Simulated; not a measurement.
# Be8Se8, PBE: a self-consistent calculation at fixed positions

Program: an electronic-structure code (development build), plane waves with its own PAW datasets. The cell is a slab in vacuum. It was generated, and needn't be a real material.

## Input

Lengths are in Å, energies in eV and positions fractional. Keys for the starting density, mixing and convergence are left out.

```yaml
crystal:
  lattice:
    - [3.687592, 0.0, 0.0]
    - [1.837096, -3.162311, 0.0]
    - [0.0, 0.0, 33.037475]
  atoms:
    - { symbol: Be, position: [0.132565, 0.096408, 0.02909] }
    - { symbol: Be, position: [0.444237, 0.457224, 0.120338] }
    - { symbol: Be, position: [0.794515, 0.855693, 0.225709] }
    - { symbol: Be, position: [0.099888, 0.137332, 0.310424] }
    - { symbol: Be, position: [0.511943, 0.551801, 0.402047] }
    - { symbol: Be, position: [0.834662, 0.818442, 0.492521] }
    - { symbol: Be, position: [0.115674, 0.102723, 0.569897] }
    - { symbol: Be, position: [0.425246, 0.622967, 0.673385] }
    - { symbol: Se, position: [0.405285, 0.51708, 0.059199] }
    - { symbol: Se, position: [0.757939, 0.782808, 0.144657] }
    - { symbol: Se, position: [0.120773, 0.115941, 0.243938] }
    - { symbol: Se, position: [0.510708, 0.443205, 0.323918] }
    - { symbol: Se, position: [0.751976, 0.946747, 0.423651] }
    - { symbol: Se, position: [0.191504, 0.147698, 0.502614] }
    - { symbol: Se, position: [0.440684, 0.517858, 0.605799] }
    - { symbol: Se, position: [0.810779, 0.880461, 0.695466] }
kpoints:
  mp_grid: { grid: [6, 6, 1], shift: [0.5, 0.0, 0.0] }
magnetization:
  spin_polarized: false
scf:
  occupations: { method: fermi_dirac, width: 0.0401 }
  lower_state_search: "off"
hamiltonian:
  pseudopotentials: { kind: paw }
  xc: pbe
basis:
  ecutwfc: 420
```

## Result

- Free energy: -44501.1909 eV per cell, -2781.3244 eV per atom (its zero depends on the PAW datasets)
- Energy extrapolated to zero smearing: -44501.1779 eV per cell
- Valence electrons: 144
- k-points at the start of the run: 18
- Spin: not polarised

Electrons near each atom are the smooth valence density's integral over a sphere (radii in Å: Be 1.31, Se 1.40). The spheres may overlap, only waves up to 11 Å⁻¹ are summed, and the values aren't ionic charges.

| Atom | Electrons |
|---|---|
| Be 1 | 1.65 |
| Be 2 | 2.30 |
| Be 3 | 2.08 |
| Be 4 | 2.48 |
| Be 5 | 2.01 |
| Be 6 | 2.32 |
| Be 7 | 1.78 |
| Be 8 | 2.11 |
| Se 9 | 15.25 |
| Se 10 | 15.14 |
| Se 11 | 15.34 |
| Se 12 | 15.30 |
| Se 13 | 15.29 |
| Se 14 | 15.35 |
| Se 15 | 15.06 |
| Se 16 | 15.10 |

Long-wave Fourier components of the smooth valence density, as its integral over the cell times exp(-iG·r), in electrons:

| h k l | d, Å | Re | Im |
|---|---|---|---|
| 0 0 1 | 33.038 | -33.2 | -34.9 |
| 0 0 2 | 16.519 | 0.18 | -30.4 |
| 0 0 3 | 11.012 | 9.47 | -11.0 |
| 0 0 4 | 8.259 | -1.53 | 0.19 |
| 0 0 5 | 6.607 | -19.2 | -18.5 |
| 0 0 6 | 5.506 | -1.42 | 0.29 |
| 0 0 7 | 4.720 | 7.31 | -6.31 |
| 0 0 8 | 4.130 | -6.01 | 2.81 |
| 0 0 9 | 3.671 | -19.4 | -18.5 |
| 0 0 10 | 3.304 | 5.01 | -28.4 |
| 1 0 0 | 3.189 | -14.0 | 4.63 |
| 1 1 0 | 3.183 | 9.26 | 14.0 |
| 1 0 1 | 3.174 | -2.57 | 2.31 |
| 1 0 -1 | 3.174 | 1.41 | -1.85 |

This state isn't known to be the ground state.
